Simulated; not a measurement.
# OClH, a composed functional: a self-consistent calculation at fixed positions

Program: an electronic-structure code (development build), plane waves with its own PAW datasets. The system is an isolated atom, molecule or cluster in a periodic box.

## Input

Lengths are in Å, energies in eV and positions fractional. Keys for the starting density, mixing and convergence are left out.

```yaml
crystal:
  lattice:
    - [9.225483, 0.0, 0.0]
    - [0.0, 9.786596, 0.0]
    - [0.0, 0.0, 8.488414]
  atoms:
    - { symbol: O, position: [0.429541637, 0.502639118, 0.533160264] }
    - { symbol: Cl, position: [0.570458363, 0.404913912, 0.493732679] }
    - { symbol: H, position: [0.463143524, 0.595086088, 0.466839736] }
kpoints:
  mp_grid: { grid: [1, 1, 1], shift: [0.0, 0.0, 0.0] }
magnetization:
  spin_polarized: false
scf:
  occupations: { method: fixed }
  lower_state_search: "off"
hamiltonian:
  pseudopotentials: { kind: paw }
  xc: { exchange: { slater: 0.89, b88: 0.11 }, correlation: pbesol }
basis:
  ecutwfc: 420
```

## Result

- Free energy: -1598.7603 eV per cell, -532.9201 eV per atom (its zero depends on the PAW datasets)
- Valence electrons: 14
- k-points at the start of the run: 1
- Spin: not polarised

Electrons near each atom are the smooth valence density's integral over a sphere (radii in Å: O 0.95, Cl 1.28, H 0.66). The spheres may overlap, only waves up to 11 Å⁻¹ are summed, and the values aren't ionic charges.

| Atom | Electrons |
|---|---|
| O 1 | 5.71 |
| Cl 2 | 6.48 |
| H 3 | 0.74 |

Long-wave Fourier components of the smooth valence density, as its integral over the cell times exp(-iG·r), in electrons:

| h k l | d, Å | Re | Im |
|---|---|---|---|
| 0 1 0 | 9.787 | -12.0 | -3.21 |
| 1 0 0 | 9.226 | -11.9 | 0.05 |
| 0 0 1 | 8.488 | -12.9 | 0.86 |
| 1 1 0 | 6.713 | 11.8 | 3.11 |
| 1 -1 0 | 6.713 | 8.72 | -2.22 |
| 0 1 1 | 6.412 | 11.0 | 2.01 |
| 0 1 -1 | 6.412 | 11.2 | 3.78 |
| 1 0 1 | 6.247 | 11.5 | -0.71 |
| 1 0 -1 | 6.247 | 10.4 | 0.76 |
| 1 1 1 | 5.265 | -11.3 | -2.15 |
| 1 1 -1 | 5.265 | -10.4 | -3.61 |
| 1 -1 1 | 5.265 | -8.70 | 2.74 |
| 1 -1 -1 | 5.265 | -7.42 | 1.13 |
| 0 2 0 | 4.893 | 7.69 | 4.19 |

This state isn't known to be the ground state.
